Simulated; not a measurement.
# Tb2Rh10, PBE +U: a self-consistent calculation at fixed positions

Program: an electronic-structure code (development build), plane waves with its own PAW datasets. The cell matches entry 1523666 of the Crystallography Open Database, at 0.975 times its volume per atom.

## Input

Lengths are in Å, energies in eV and positions fractional. Keys for the starting density, mixing and convergence are left out.

```yaml
crystal:
  lattice:
    - [2.54534131, 4.40865608, 0.0]
    - [-2.54534131, 4.40865608, 4.25380374]
    - [5.09068261, 0.0, 4.25380374]
  atoms:
    - { symbol: Tb, position: [0.0, 0.0, 0.0] }
    - { symbol: Tb, position: [0.5, 0.5, 0.5] }
    - { symbol: Rh, position: [0.0, 0.0, 0.5] }
    - { symbol: Rh, position: [0.5, 0.5, 0.0] }
    - { symbol: Rh, position: [0.25, 0.25, 0.25] }
    - { symbol: Rh, position: [0.75, 0.75, 0.75] }
    - { symbol: Rh, position: [0.0, 0.5, 0.0] }
    - { symbol: Rh, position: [0.5, 0.0, 0.5] }
    - { symbol: Rh, position: [0.0, 0.6667, 0.3333] }
    - { symbol: Rh, position: [0.5, 0.1667, 0.8333] }
    - { symbol: Rh, position: [0.49995, 0.83335, 0.16665] }
    - { symbol: Rh, position: [0.99995, 0.33335, 0.66665] }
kpoints:
  mp_grid: { grid: [4, 3, 3], shift: [0.5, 0.5, 0.5] }
magnetization:
  spin_polarized: true
scf:
  occupations: { method: cold, width: 0.0949 }
hamiltonian:
  pseudopotentials: { kind: paw }
  xc: pbe
  hubbard:
    projectors: all-electron-ortho-atomic
    sites: [{ species: Tb, l: f, u_eff: 5.22 }]
basis:
  ecutwfc: 420
```

## Result

- Free energy: -83918.3958 eV per cell, -6993.1996 eV per atom (its zero depends on the PAW datasets)
- Energy extrapolated to zero smearing: -83918.3955 eV per cell
- Valence electrons: 208
- k-points at the start of the run: 18
- Spin: collinear

Electrons near each atom are the smooth valence density's integral over a sphere (radii in Å: Tb 1.40, Rh 1.40). The spheres may overlap, only waves up to 11 Å⁻¹ are summed, and the values aren't ionic charges. The spin moments are the program's own, from other spheres that don't overlap.

| Atom | Electrons | Spin moment, μB |
|---|---|---|
| Tb 1 | 16.74 | 6.04 |
| Tb 2 | 16.74 | 6.04 |
| Rh 3 | 16.61 | -0.02 |
| Rh 4 | 16.61 | -0.02 |
| Rh 5 | 16.60 | -0.03 |
| Rh 6 | 16.60 | -0.03 |
| Rh 7 | 16.61 | -0.02 |
| Rh 8 | 16.61 | -0.02 |
| Rh 9 | 16.55 | 0.04 |
| Rh 10 | 16.55 | 0.04 |
| Rh 11 | 16.55 | 0.04 |
| Rh 12 | 16.55 | 0.04 |

Long-wave Fourier components of the smooth valence density, as its integral over the cell times exp(-iG·r), in electrons:

| h k l | d, Å | Re | Im |
|---|---|---|---|
| 1 0 1 | 4.409 | -25.1 | -0.01 |
| 0 1 -1 | 4.409 | -25.1 | 0.01 |
| 1 1 0 | 4.409 | -25.1 | 0.00 |
| 0 1 1 | 4.254 | 2.07 | 0.00 |
| 1 1 2 | 3.061 | 23.2 | -0.01 |
| 1 -1 0 | 3.061 | 23.2 | -0.01 |
| 0 0 2 | 3.061 | 23.2 | -0.01 |
| 0 2 0 | 3.061 | 23.2 | 0.01 |
| 1 0 -1 | 3.061 | 23.2 | 0.00 |
| 1 2 1 | 3.061 | 23.2 | 0.00 |
| 1 -1 2 | 2.545 | 37.8 | 0.02 |
| 2 1 1 | 2.545 | 37.8 | 0.01 |
| 1 2 -1 | 2.545 | 37.8 | -0.01 |
| 2 0 2 | 2.204 | 47.5 | -0.01 |

This state isn't known to be the ground state. An open f shell has many self-consistent states, and a run often ends in a higher one.
